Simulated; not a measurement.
# Ag6Zn2, PBEsol: a self-consistent calculation at fixed positions

Program: an electronic-structure code (development build), plane waves with its own PAW datasets. The cell is a known structure type with other elements put in, then strained and with its atoms displaced. It was generated, and needn't be a real material.

## Input

Lengths are in Å, energies in eV and positions fractional. Keys for the starting density, mixing and convergence are left out.

```yaml
crystal:
  lattice:
    - [5.226874, -0.1472, -0.007124]
    - [-0.119185, 4.554996, -0.046753]
    - [-0.006232, -0.050512, 5.185829]
  atoms:
    - { symbol: Ag, position: [0.245478, 0.022472, 0.846558] }
    - { symbol: Ag, position: [0.763097, 0.911266, 0.842944] }
    - { symbol: Ag, position: [0.790021, 0.533883, 0.173698] }
    - { symbol: Ag, position: [0.238537, 0.491919, 0.137149] }
    - { symbol: Zn, position: [0.966241, 0.014941, 0.322478] }
    - { symbol: Zn, position: [0.546263, 0.52758, 0.676158] }
    - { symbol: Ag, position: [0.0588, 0.538164, 0.62762] }
    - { symbol: Ag, position: [0.506458, 0.960839, 0.353112] }
kpoints:
  mp_grid: { grid: [4, 4, 4], shift: [0.5, 0.0, 0.5] }
magnetization:
  spin_polarized: false
scf:
  occupations: { method: gaussian, width: 0.014 }
  lower_state_search: "off"
hamiltonian:
  pseudopotentials: { kind: paw }
  xc: pbesol
basis:
  ecutwfc: 420
```

## Result

- Free energy: -51693.0761 eV per cell, -6461.6345 eV per atom (its zero depends on the PAW datasets)
- Energy extrapolated to zero smearing: -51693.0758 eV per cell
- Valence electrons: 138
- k-points at the start of the run: 32
- Spin: not polarised

Electrons near each atom are the smooth valence density's integral over a sphere (radii in Å: Ag 1.40, Zn 1.40). The spheres may overlap, only waves up to 11 Å⁻¹ are summed, and the values aren't ionic charges.

| Atom | Electrons |
|---|---|
| Ag 1 | 18.28 |
| Ag 2 | 18.50 |
| Ag 3 | 18.47 |
| Ag 4 | 18.37 |
| Zn 5 | 11.49 |
| Zn 6 | 11.58 |
| Ag 7 | 18.32 |
| Ag 8 | 18.23 |

Long-wave Fourier components of the smooth valence density, as its integral over the cell times exp(-iG·r), in electrons:

| h k l | d, Å | Re | Im |
|---|---|---|---|
| 1 0 0 | 5.221 | 6.19 | -0.59 |
| 0 0 1 | 5.185 | 6.05 | -1.17 |
| 0 1 0 | 4.549 | -2.09 | 17.0 |
| 1 0 -1 | 3.685 | -2.35 | -4.24 |
| 1 0 1 | 3.673 | 7.41 | 0.19 |
| 1 -1 0 | 3.526 | 0.39 | 4.90 |
| 0 1 -1 | 3.454 | 4.61 | -7.92 |
| 0 1 1 | 3.386 | -3.94 | 6.15 |
| 1 1 0 | 3.341 | -23.1 | 1.97 |
| 1 -1 1 | 2.934 | 18.4 | 6.39 |
| 1 -1 -1 | 2.898 | 8.36 | -12.4 |
| 1 1 -1 | 2.830 | 2.23 | -1.98 |
| 1 1 1 | 2.787 | -2.40 | 1.52 |
| 2 0 0 | 2.611 | -10.3 | -4.56 |

This state isn't known to be the ground state.
